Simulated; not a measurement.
# Br5C2H2, a composed functional: a self-consistent calculation at fixed positions

Program: an electronic-structure code (development build), plane waves with its own PAW datasets. The cell is a crystal's, with a point defect. It was generated, and needn't be a real material.

## Input

Lengths are in Å, energies in eV and positions fractional. Keys for the starting density, mixing and convergence are left out.

```yaml
crystal:
  lattice:
    - [6.396912, -0.051653, 0.0216]
    - [-3.243189, 5.591029, -0.031264]
    - [0.024472, -0.026771, 7.380431]
  atoms:
    - { symbol: Br, position: [0.702784, 0.643626, 0.001411] }
    - { symbol: Br, position: [0.056275, 0.699901, 0.509932] }
    - { symbol: Br, position: [0.284408, 0.346365, 0.507972] }
    - { symbol: Br, position: [0.949052, 0.300003, 0.982783] }
    - { symbol: Br, position: [0.649394, 0.943988, 0.491904] }
    - { symbol: C, position: [0.666391, 0.33774, 0.061584] }
    - { symbol: C, position: [0.338511, 0.660471, 0.603072] }
    - { symbol: H, position: [0.674595, 0.323403, 0.216098] }
    - { symbol: H, position: [0.333529, 0.668901, 0.731787] }
kpoints:
  mp_grid: { grid: [3, 3, 3], shift: [0.0, 0.5, 0.0] }
magnetization:
  spin_polarized: false
scf:
  occupations: { method: fermi_dirac, width: 0.0872 }
  lower_state_search: "off"
hamiltonian:
  pseudopotentials: { kind: paw }
  xc: { exchange: { pbe: 0.21, slater: 0.79 }, correlation: lyp }
basis:
  ecutwfc: 420
```

## Result

- Free energy: -13912.7215 eV per cell, -1545.8579 eV per atom (its zero depends on the PAW datasets)
- Energy extrapolated to zero smearing: -13912.6632 eV per cell
- Valence electrons: 45
- k-points at the start of the run: 14
- Spin: not polarised

Electrons near each atom are the smooth valence density's integral over a sphere (radii in Å: Br 1.40, C 1.06, H 0.66). The spheres may overlap, only waves up to 11 Å⁻¹ are summed, and the values aren't ionic charges.

| Atom | Electrons |
|---|---|
| Br 1 | 6.08 |
| Br 2 | 6.00 |
| Br 3 | 6.03 |
| Br 4 | 6.01 |
| Br 5 | 5.98 |
| C 6 | 3.69 |
| C 7 | 3.92 |
| H 8 | 0.77 |
| H 9 | 1.04 |

Long-wave Fourier components of the smooth valence density, as its integral over the cell times exp(-iG·r), in electrons:

| h k l | d, Å | Re | Im |
|---|---|---|---|
| 0 0 1 | 7.380 | -5.46 | 1.79 |
| 1 -1 0 | 5.585 | -2.02 | 5.36 |
| 0 1 0 | 5.565 | -8.90 | 1.55 |
| 1 0 0 | 5.507 | 0.02 | 4.12 |
| 1 -1 1 | 4.473 | -2.72 | -5.78 |
| 0 1 -1 | 4.459 | -1.52 | -6.61 |
| 1 -1 -1 | 4.433 | 4.89 | -4.94 |
| 0 1 1 | 4.428 | -7.91 | -8.45 |
| 1 0 1 | 4.418 | 6.28 | 13.2 |
| 1 0 -1 | 4.409 | -1.91 | 12.2 |
| 0 0 2 | 3.690 | 19.9 | -4.81 |
| 1 -2 0 | 3.232 | -2.85 | 3.05 |
| 2 -1 0 | 3.198 | -0.52 | -2.44 |
| 1 1 0 | 3.187 | -0.38 | 1.52 |

This state isn't known to be the ground state.
